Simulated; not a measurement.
# Pd3Tl3Ce3, PBE: a self-consistent calculation at fixed positions

Program: an electronic-structure code (development build), plane waves with its own PAW datasets. The cell is a slab in vacuum. It was generated, and needn't be a real material.

## Input

Lengths are in Å, energies in eV and positions fractional. Keys for the starting density, mixing and convergence are left out.

```yaml
crystal:
  lattice:
    - [7.486534, 0.0, 0.0]
    - [-3.766486, -6.709098, 0.0]
    - [0.0, 0.0, 12.38849]
  atoms:
    - { symbol: Pd, position: [0.008193, 0.008028, 0.23772] }
    - { symbol: Tl, position: [0.761354, 0.005357, 0.077606] }
    - { symbol: Tl, position: [0.997818, 0.755171, 0.074985] }
    - { symbol: Tl, position: [0.239441, 0.24401, 0.074] }
    - { symbol: Pd, position: [0.334468, 0.687646, 0.084318] }
    - { symbol: Pd, position: [0.681692, 0.35187, 0.076156] }
    - { symbol: Ce, position: [0.419077, 0.018408, 0.240567] }
    - { symbol: Ce, position: [0.008842, 0.431311, 0.237156] }
    - { symbol: Ce, position: [0.589548, 0.604356, 0.231431] }
kpoints:
  mp_grid: { grid: [3, 3, 1], shift: [0.5, 0.0, 0.0] }
magnetization:
  spin_polarized: false
scf:
  occupations: { method: fermi_dirac }
  lower_state_search: "off"
hamiltonian:
  pseudopotentials: { kind: paw }
  xc: pbe
basis:
  ecutwfc: 420
```

## Result

- Free energy: -74975.8391 eV per cell, -8330.6488 eV per atom (its zero depends on the PAW datasets)
- Energy extrapolated to zero smearing: -74975.3062 eV per cell
- Valence electrons: 129
- k-points at the start of the run: 5
- Spin: not polarised

Electrons near each atom are the smooth valence density's integral over a sphere (radii in Å: Pd 1.40, Tl 1.40, Ce 1.40). The spheres may overlap, only waves up to 11 Å⁻¹ are summed, and the values aren't ionic charges.

| Atom | Electrons |
|---|---|
| Pd 1 | 17.29 |
| Tl 2 | 11.36 |
| Tl 3 | 11.37 |
| Tl 4 | 11.33 |
| Pd 5 | 17.22 |
| Pd 6 | 17.18 |
| Ce 7 | 9.30 |
| Ce 8 | 9.31 |
| Ce 9 | 9.32 |

Long-wave Fourier components of the smooth valence density, as its integral over the cell times exp(-iG·r), in electrons:

| h k l | d, Å | Re | Im |
|---|---|---|---|
| 0 0 1 | 12.389 | 68.4 | -84.9 |
| 0 1 0 | 6.709 | 5.62 | 1.54 |
| 1 -1 0 | 6.547 | 4.18 | -1.21 |
| 1 0 0 | 6.528 | 7.20 | -0.01 |
| 0 0 2 | 6.194 | -7.09 | -61.7 |
| 0 1 1 | 5.899 | -2.06 | -6.34 |
| 0 1 -1 | 5.899 | -4.70 | 8.80 |
| 1 -1 1 | 5.789 | -3.61 | -7.64 |
| 1 -1 -1 | 5.789 | -3.69 | 5.39 |
| 1 0 1 | 5.775 | -2.40 | -6.74 |
| 1 0 -1 | 5.775 | -0.58 | 9.17 |
| 0 1 2 | 4.551 | -9.11 | 2.91 |
| 0 1 -2 | 4.551 | -13.9 | -3.31 |
| 1 -1 2 | 4.500 | -11.2 | 1.64 |

This state isn't known to be the ground state.
